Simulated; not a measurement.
# Ga2MnLi, r2SCANh: a self-consistent calculation at fixed positions

Program: an electronic-structure code (development build), plane waves with its own PAW datasets. The cell is a known structure type with other elements put in, then strained and with its atoms displaced. It was generated, and needn't be a real material.

## Input

Lengths are in Å, energies in eV and positions fractional. Keys for the starting density, mixing and convergence are left out.

```yaml
crystal:
  lattice:
    - [0.00342, 2.91314, 3.038361]
    - [2.996617, -0.004141, 3.045922]
    - [3.009959, 2.934042, -0.017483]
  atoms:
    - { symbol: Ga, position: [0.226618, 0.196837, 0.23613] }
    - { symbol: Ga, position: [0.799669, 0.796726, 0.730188] }
    - { symbol: Mn, position: [0.57417, 0.517999, 0.355673] }
    - { symbol: Li, position: [0.003736, 0.01213, 0.994151] }
kpoints:
  mp_grid: { grid: [3, 3, 3], shift: [0, 0, 0] }
magnetization:
  spin_polarized: false
scf:
  occupations: { method: gaussian, width: 0.023 }
hamiltonian:
  pseudopotentials: { kind: paw }
  xc: r2scanh
basis:
  ecutwfc: 500
```

## Result

The hybrid ran on the mesh above. Its free energy and density were then corrected to a 5×5×5 mesh, by adding the change that an r2SCAN run showed between the two meshes.

- Free energy: -11685.5979 eV per cell, -2921.3995 eV per atom (its zero depends on the PAW datasets)
- Valence electrons: 44
- k-points at the start of the run: 14
- Spin: not polarised

Electrons near each atom are the smooth valence density's integral over a sphere (radii in Å: Ga 1.40, Mn 1.40, Li 1.40). The spheres may overlap, only waves up to 11 Å⁻¹ are summed, and the values aren't ionic charges.

| Atom | Electrons |
|---|---|
| Ga 1 | 12.44 |
| Ga 2 | 12.42 |
| Mn 3 | 14.86 |
| Li 4 | 3.32 |

Long-wave Fourier components of the smooth valence density, as its integral over the cell times exp(-iG·r), in electrons:

| h k l | d, Å | Re | Im |
|---|---|---|---|
| 0 0 1 | 3.474 | -5.22 | -9.06 |
| 0 1 0 | 3.453 | -3.19 | 1.25 |
| 1 1 1 | 3.447 | -18.5 | -4.26 |
| 1 0 0 | 3.442 | -3.61 | 4.75 |
| 1 1 0 | 3.051 | -4.99 | -5.10 |
| 0 1 1 | 3.002 | -8.13 | 5.28 |
| 1 0 1 | 2.926 | -6.39 | 4.07 |
| 1 0 -1 | 2.143 | 16.9 | -10.5 |
| 1 2 1 | 2.136 | 19.0 | 2.08 |
| 0 1 -1 | 2.120 | 19.2 | -7.99 |
| 2 1 1 | 2.103 | 19.8 | -1.69 |
| 1 1 2 | 2.101 | 16.6 | 9.31 |
| 1 -1 0 | 2.089 | 22.9 | -4.04 |
| 1 1 -1 | 1.837 | 7.59 | 5.40 |

This state isn't known to be the ground state.
